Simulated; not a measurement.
# Se8P2Ag5, a composed functional: a self-consistent calculation at fixed positions

Program: an electronic-structure code (development build), plane waves with its own PAW datasets. The cell is a crystal's, with a point defect. It was generated, and needn't be a real material.

## Input

Lengths are in Å, energies in eV and positions fractional. Keys for the starting density, mixing and convergence are left out.

```yaml
crystal:
  lattice:
    - [7.541613, 0.093458, 0.021684]
    - [0.08095, 6.618876, 0.0079]
    - [0.01799, 0.007566, 6.362817]
  atoms:
    - { symbol: Se, position: [0.501675, 0.354904, 0.123882] }
    - { symbol: Se, position: [0.004741, 0.637916, 0.640798] }
    - { symbol: Se, position: [0.263023, 0.116755, 0.619189] }
    - { symbol: Se, position: [0.248618, 0.852105, 0.145893] }
    - { symbol: Se, position: [0.753667, 0.113002, 0.631834] }
    - { symbol: Se, position: [0.748586, 0.892556, 0.1396] }
    - { symbol: P, position: [0.506331, 0.664385, 0.982876] }
    - { symbol: P, position: [0.02185, 0.336895, 0.502523] }
    - { symbol: Ag, position: [0.511296, 0.329824, 0.49051] }
    - { symbol: Ag, position: [0.997939, 0.64723, 0.981823] }
    - { symbol: Se, position: [0.50341, 0.674139, 0.647267] }
    - { symbol: Se, position: [0.984522, 0.327754, 0.149531] }
    - { symbol: Ag, position: [0.248383, 0.828355, 0.471378] }
    - { symbol: Ag, position: [0.765706, 0.157379, 0.966231] }
    - { symbol: Ag, position: [0.76718, 0.799957, 0.47204] }
kpoints:
  mp_grid: { grid: [3, 3, 3], shift: [0.0, 0.0, 0.5] }
magnetization:
  spin_polarized: false
scf:
  occupations: { method: fermi_dirac, width: 0.0201 }
  lower_state_search: "off"
hamiltonian:
  pseudopotentials: { kind: paw }
  xc: { exchange: rpw86, correlation: lyp }
basis:
  ecutwfc: 420
```

## Result

- Free energy: -83714.0584 eV per cell, -5580.9372 eV per atom (its zero depends on the PAW datasets)
- Energy extrapolated to zero smearing: -83714.0524 eV per cell
- Valence electrons: 233
- k-points at the start of the run: 14
- Spin: not polarised

Electrons near each atom are the smooth valence density's integral over a sphere (radii in Å: Se 1.40, P 1.39, Ag 1.40). The spheres may overlap, only waves up to 11 Å⁻¹ are summed, and the values aren't ionic charges.

| Atom | Electrons |
|---|---|
| Se 1 | 15.23 |
| Se 2 | 15.70 |
| Se 3 | 15.39 |
| Se 4 | 15.46 |
| Se 5 | 15.54 |
| Se 6 | 15.75 |
| P 7 | 4.76 |
| P 8 | 4.69 |
| Ag 9 | 18.37 |
| Ag 10 | 18.51 |
| Se 11 | 15.47 |
| Se 12 | 15.32 |
| Ag 13 | 18.98 |
| Ag 14 | 18.98 |
| Ag 15 | 18.71 |

Long-wave Fourier components of the smooth valence density, as its integral over the cell times exp(-iG·r), in electrons:

| h k l | d, Å | Re | Im |
|---|---|---|---|
| 1 0 0 | 7.540 | 2.85 | 19.9 |
| 0 1 0 | 6.617 | 10.3 | 16.9 |
| 0 0 1 | 6.363 | -18.3 | -2.31 |
| 1 1 0 | 5.035 | 14.5 | 27.2 |
| 1 -1 0 | 4.914 | -17.7 | -11.7 |
| 1 0 1 | 4.876 | 20.2 | 17.5 |
| 1 0 -1 | 4.849 | 26.8 | 17.0 |
| 0 1 1 | 4.592 | -9.81 | -15.4 |
| 0 1 -1 | 4.581 | -6.93 | -11.3 |
| 1 1 1 | 3.959 | 3.11 | 5.04 |
| 1 1 -1 | 3.938 | 7.94 | 12.6 |
| 1 -1 1 | 3.893 | -24.5 | 11.2 |
| 1 -1 -1 | 3.885 | -21.7 | 19.0 |
| 2 0 0 | 3.770 | -9.40 | 6.09 |

This state isn't known to be the ground state.
